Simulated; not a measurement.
# SnHgK2Se4, PBE: a self-consistent calculation at fixed positions

Program: an electronic-structure code (development build), plane waves with its own PAW datasets. The cell is strained, with displaced atoms. It was generated, and needn't be a real material.

## Input

Lengths are in Å, energies in eV and positions fractional. Keys for the starting density, mixing and convergence are left out.

```yaml
crystal:
  lattice:
    - [-4.06481, 4.056276, 3.527032]
    - [4.077604, -4.064633, 3.551587]
    - [4.088184, 4.088007, -3.536733]
  atoms:
    - { symbol: Sn, position: [0.517798, 0.508806, 0.998344] }
    - { symbol: Hg, position: [0.013423, 0.003206, 0.011988] }
    - { symbol: K, position: [0.469822, 0.977328, 0.505878] }
    - { symbol: K, position: [0.990662, 0.47727, 0.498204] }
    - { symbol: Se, position: [0.625865, 0.60378, 0.692959] }
    - { symbol: Se, position: [0.432665, 0.105677, 0.001939] }
    - { symbol: Se, position: [0.9066, 0.929762, 0.335341] }
    - { symbol: Se, position: [0.072144, 0.41831, 0.990839] }
kpoints:
  mp_grid: { grid: [4, 4, 3], shift: [0.0, 0.5, 0.5] }
magnetization:
  spin_polarized: false
scf:
  occupations: { method: fermi_dirac }
  lower_state_search: "off"
hamiltonian:
  pseudopotentials: { kind: paw }
  xc: pbe
basis:
  ecutwfc: 420
```

## Result

- Free energy: -44794.7479 eV per cell, -5599.3435 eV per atom (its zero depends on the PAW datasets)
- Energy extrapolated to zero smearing: -44794.7477 eV per cell
- Valence electrons: 116
- k-points at the start of the run: 24
- Spin: not polarised

Electrons near each atom are the smooth valence density's integral over a sphere (radii in Å: Sn 1.40, Hg 1.40, K 1.40, Se 1.40). The spheres may overlap, only waves up to 11 Å⁻¹ are summed, and the values aren't ionic charges.

| Atom | Electrons |
|---|---|
| Sn 1 | 12.26 |
| Hg 2 | 18.72 |
| K 3 | 7.82 |
| K 4 | 7.83 |
| Se 5 | 15.11 |
| Se 6 | 15.05 |
| Se 7 | 15.04 |
| Se 8 | 14.93 |

Long-wave Fourier components of the smooth valence density, as its integral over the cell times exp(-iG·r), in electrons:

| h k l | d, Å | Re | Im |
|---|---|---|---|
| 0 0 1 | 5.783 | 30.5 | 0.73 |
| 1 -1 0 | 5.750 | 27.8 | -2.25 |
| 0 1 0 | 5.358 | 6.02 | -0.78 |
| 0 1 -1 | 5.349 | 4.47 | 1.94 |
| 1 0 -1 | 5.339 | 5.26 | 1.50 |
| 1 0 0 | 5.336 | 7.45 | 4.75 |
| 1 -1 -1 | 4.083 | 11.0 | -2.32 |
| 1 -1 1 | 4.072 | 15.9 | -3.45 |
| 1 1 -1 | 3.539 | -13.7 | 6.71 |
| 0 1 1 | 3.253 | -0.51 | -36.4 |
| 1 0 -2 | 3.247 | 5.93 | -33.1 |
| 0 1 -2 | 3.247 | 4.78 | -31.0 |
| 1 0 1 | 3.245 | 0.33 | -31.6 |
| 1 -2 0 | 3.244 | 8.62 | -32.9 |

This state isn't known to be the ground state.
